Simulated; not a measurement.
# Br6Ru2, a composed functional: a self-consistent calculation at fixed positions

Program: an electronic-structure code (development build), plane waves with its own PAW datasets. The cell is a known structure type with other elements put in, at an estimated volume. It was generated, and needn't be a real material.

## Input

Lengths are in Å, energies in eV and positions fractional. Keys for the starting density, mixing and convergence are left out.

```yaml
crystal:
  lattice:
    - [3.152696, 5.457607, 0.0]
    - [3.152696, -5.457607, 0.0]
    - [2.101518, 0.0, -6.034726]
  atoms:
    - { symbol: Br, position: [0.226, 0.226, 0.781] }
    - { symbol: Br, position: [0.774, 0.774, 0.219] }
    - { symbol: Br, position: [0.425, 0.075, 0.219] }
    - { symbol: Br, position: [0.925, 0.575, 0.781] }
    - { symbol: Br, position: [0.575, 0.925, 0.781] }
    - { symbol: Br, position: [0.075, 0.425, 0.219] }
    - { symbol: Ru, position: [0.167, 0.833, 0.0] }
    - { symbol: Ru, position: [0.833, 0.167, 0.0] }
kpoints:
  mp_grid: { grid: [2, 2, 2], shift: [0, 0, 0] }
magnetization:
  spin_polarized: false
scf:
  occupations: { method: fermi_dirac }
hamiltonian:
  pseudopotentials: { kind: paw }
  xc: { preset: r2scan0, exx: 0.229 }
basis:
  ecutwfc: 500
```

## Result

The hybrid ran on the mesh above. Its free energy and density were then corrected to a 4×4×3 mesh, by adding the change that an r2SCAN run showed between the two meshes.

- Free energy: -28535.4067 eV per cell, -3566.9258 eV per atom (its zero depends on the PAW datasets)
- Valence electrons: 74
- k-points at the start of the run: 6
- Spin: not polarised

Electrons near each atom are the smooth valence density's integral over a sphere (radii in Å: Br 1.40, Ru 1.40). The spheres may overlap, only waves up to 11 Å⁻¹ are summed, and the values aren't ionic charges.

| Atom | Electrons |
|---|---|
| Br 1 | 6.20 |
| Br 2 | 6.20 |
| Br 3 | 6.21 |
| Br 4 | 6.21 |
| Br 5 | 6.21 |
| Br 6 | 6.21 |
| Ru 7 | 15.31 |
| Ru 8 | 15.31 |

Long-wave Fourier components of the smooth valence density, as the integral over the cell of the density times exp(-iG·r), in electrons:

| h k l | d, Å | Re | Im |
|---|---|---|---|
| 0 0 1 | 6.035 | 34.2 | 0.00 |
| 1 -1 0 | 5.458 | -15.4 | 0.00 |
| 0 1 0 | 5.227 | 14.7 | 0.00 |
| 1 0 0 | 5.227 | 14.7 | 0.00 |
| 0 1 1 | 4.675 | 13.6 | 0.00 |
| 1 0 1 | 4.675 | 13.6 | 0.00 |
| 1 -1 1 | 4.048 | -12.2 | 0.00 |
| 1 -1 -1 | 4.048 | -12.2 | 0.00 |
| 0 1 -1 | 3.485 | 10.3 | 0.00 |
| 1 0 -1 | 3.485 | 10.3 | 0.00 |
| 1 1 1 | 3.106 | 18.2 | 0.00 |
| 1 -2 0 | 3.105 | -18.9 | 0.00 |
| 2 -1 0 | 3.105 | -18.9 | 0.00 |
| 0 1 2 | 3.018 | 8.94 | 0.00 |

This state isn't known to be the ground state.
